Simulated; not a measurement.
# Ru3TmB2, r2SCAN: a self-consistent calculation at fixed positions

Program: an electronic-structure code (development build), plane waves with its own PAW datasets. The cell is strained, with displaced atoms. It was generated, and needn't be a real material.

## Input

Lengths are in Å, energies in eV and positions fractional. Keys for the starting density, mixing and convergence are left out.

```yaml
crystal:
  lattice:
    - [2.663109, 4.630279, -0.092907]
    - [-2.645812, 4.620293, -0.03755]
    - [-0.030532, -0.041542, 3.020176]
  atoms:
    - { symbol: Ru, position: [0.48604, 0.464855, 0.451887] }
    - { symbol: Ru, position: [0.483125, 0.003748, 0.397226] }
    - { symbol: Ru, position: [0.012794, 0.461221, 0.491642] }
    - { symbol: Tm, position: [0.904604, 0.071416, 0.939237] }
    - { symbol: B, position: [0.387118, 0.318272, 0.964652] }
    - { symbol: B, position: [0.649171, 0.694478, 0.979109] }
kpoints:
  mp_grid: { grid: [4, 4, 6], shift: [0.0, 0.5, 0.0] }
magnetization:
  spin_polarized: false
scf:
  occupations: { method: fermi_dirac }
  lower_state_search: standard
hamiltonian:
  pseudopotentials: { kind: paw }
  xc: r2scan
basis:
  ecutwfc: 500
```

## Result

- Free energy: -30906.7670 eV per cell, -5151.1278 eV per atom (its zero depends on the PAW datasets)
- Energy extrapolated to zero smearing: -30906.5868 eV per cell
- Valence electrons: 77
- k-points at the start of the run: 48
- Spin: not polarised

Electrons near each atom are the smooth valence density's integral over a sphere (radii in Å: Ru 1.40, Tm 1.40, B 1.15). The spheres may overlap, only waves up to 11 Å⁻¹ are summed, and the values aren't ionic charges.

| Atom | Electrons |
|---|---|
| Ru 1 | 16.14 |
| Ru 2 | 15.97 |
| Ru 3 | 15.53 |
| Tm 4 | 21.28 |
| B 5 | 3.99 |
| B 6 | 3.22 |

Long-wave Fourier components of the smooth valence density, as its integral over the cell times exp(-iG·r), in electrons:

| h k l | d, Å | Re | Im |
|---|---|---|---|
| 1 1 0 | 4.624 | 3.94 | 3.96 |
| 1 0 0 | 4.610 | 0.16 | 7.66 |
| 0 1 0 | 4.597 | 3.50 | -14.5 |
| 0 0 1 | 3.019 | -9.29 | -2.94 |
| 2 1 0 | 2.670 | 4.54 | 6.83 |
| 1 2 0 | 2.662 | 7.99 | -6.35 |
| 1 -1 0 | 2.654 | 1.09 | 13.0 |
| 1 0 -1 | 2.563 | 19.3 | -1.48 |
| 1 1 -1 | 2.561 | 20.0 | -6.54 |
| 0 1 1 | 2.528 | 21.6 | 0.63 |
| 0 1 -1 | 2.519 | 18.2 | -4.29 |
| 1 1 1 | 2.496 | 18.3 | 9.56 |
| 1 0 1 | 2.490 | 11.6 | 20.2 |
| 2 2 0 | 2.312 | 31.2 | 12.0 |

This state isn't known to be the ground state.
